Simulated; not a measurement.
# Ag5Ba2LaS6, a composed functional: a self-consistent calculation at fixed positions

Program: an electronic-structure code (development build), plane waves with its own PAW datasets. The cell is disordered. It was generated, and needn't be a real material.

## Input

Lengths are in Å, energies in eV and positions fractional. Keys for the starting density, mixing and convergence are left out.

```yaml
crystal:
  lattice:
    - [7.065719, 0.084169, 0.719898]
    - [-0.059709, 7.559018, 0.428593]
    - [0.694613, -0.096992, 6.656541]
  atoms:
    - { symbol: Ag, position: [0.417502, 0.826795, 0.061739] }
    - { symbol: Ag, position: [0.483595, 0.197695, 0.047524] }
    - { symbol: Ag, position: [0.09652, 0.311946, 0.036271] }
    - { symbol: Ba, position: [0.012487, 0.727406, 0.917955] }
    - { symbol: Ba, position: [0.396967, 0.306631, 0.587121] }
    - { symbol: La, position: [0.793695, 0.036997, 0.305168] }
    - { symbol: S, position: [0.384433, 0.504075, 0.185123] }
    - { symbol: S, position: [0.237135, 0.99824, 0.381347] }
    - { symbol: S, position: [0.386922, 0.82631, 0.61484] }
    - { symbol: S, position: [0.653106, 0.662337, 0.268507] }
    - { symbol: Ag, position: [0.960388, 0.132463, 0.714371] }
    - { symbol: Ag, position: [0.6868, 0.628888, 0.654754] }
    - { symbol: S, position: [0.618162, 0.992198, 0.745022] }
    - { symbol: S, position: [0.030839, 0.741935, 0.452253] }
kpoints:
  mp_grid: { grid: [3, 3, 3], shift: [0.5, 0.5, 0.5] }
magnetization:
  spin_polarized: false
scf:
  occupations: { method: fermi_dirac, width: 0.0444 }
  lower_state_search: "off"
hamiltonian:
  pseudopotentials: { kind: paw }
  xc: { exchange: r2scan, correlation: pbesol }
basis:
  ecutwfc: 500
```

## Result

- Free energy: -61741.0791 eV per cell, -4410.0771 eV per atom (its zero depends on the PAW datasets)
- Energy extrapolated to zero smearing: -61741.0636 eV per cell
- Valence electrons: 162
- k-points at the start of the run: 14
- Spin: not polarised

Electrons near each atom are the smooth valence density's integral over a sphere (radii in Å: Ag 1.40, Ba 1.40, La 1.40, S 1.32). The spheres may overlap, only waves up to 11 Å⁻¹ are summed, and the values aren't ionic charges.

| Atom | Electrons |
|---|---|
| Ag 1 | 18.05 |
| Ag 2 | 18.04 |
| Ag 3 | 18.01 |
| Ba 4 | 7.38 |
| Ba 5 | 7.38 |
| La 6 | 8.13 |
| S 7 | 5.28 |
| S 8 | 5.31 |
| S 9 | 5.32 |
| S 10 | 5.32 |
| Ag 11 | 18.00 |
| Ag 12 | 18.01 |
| S 13 | 5.40 |
| S 14 | 5.27 |

Long-wave Fourier components of the smooth valence density, as the integral over the cell of the density times exp(-iG·r), in electrons:

| h k l | d, Å | Re | Im |
|---|---|---|---|
| 0 1 0 | 7.565 | 16.3 | -4.28 |
| 1 0 0 | 6.954 | -13.0 | -2.21 |
| 0 0 1 | 6.548 | 21.8 | 9.08 |
| 1 0 1 | 5.340 | -25.8 | -7.85 |
| 1 1 0 | 5.123 | -11.5 | -18.1 |
| 1 -1 0 | 5.116 | 13.2 | 14.1 |
| 0 1 1 | 5.051 | 2.72 | -17.0 |
| 0 1 -1 | 4.856 | 1.79 | -16.4 |
| 1 1 1 | 4.434 | -4.36 | 6.74 |
| 1 0 -1 | 4.346 | 7.10 | -35.3 |
| 1 -1 1 | 4.295 | -24.1 | 23.8 |
| 1 -1 -1 | 3.811 | -19.4 | -3.58 |
| 0 2 0 | 3.783 | -32.1 | -17.0 |
| 1 1 -1 | 3.727 | -29.0 | -2.50 |

This state isn't known to be the ground state.
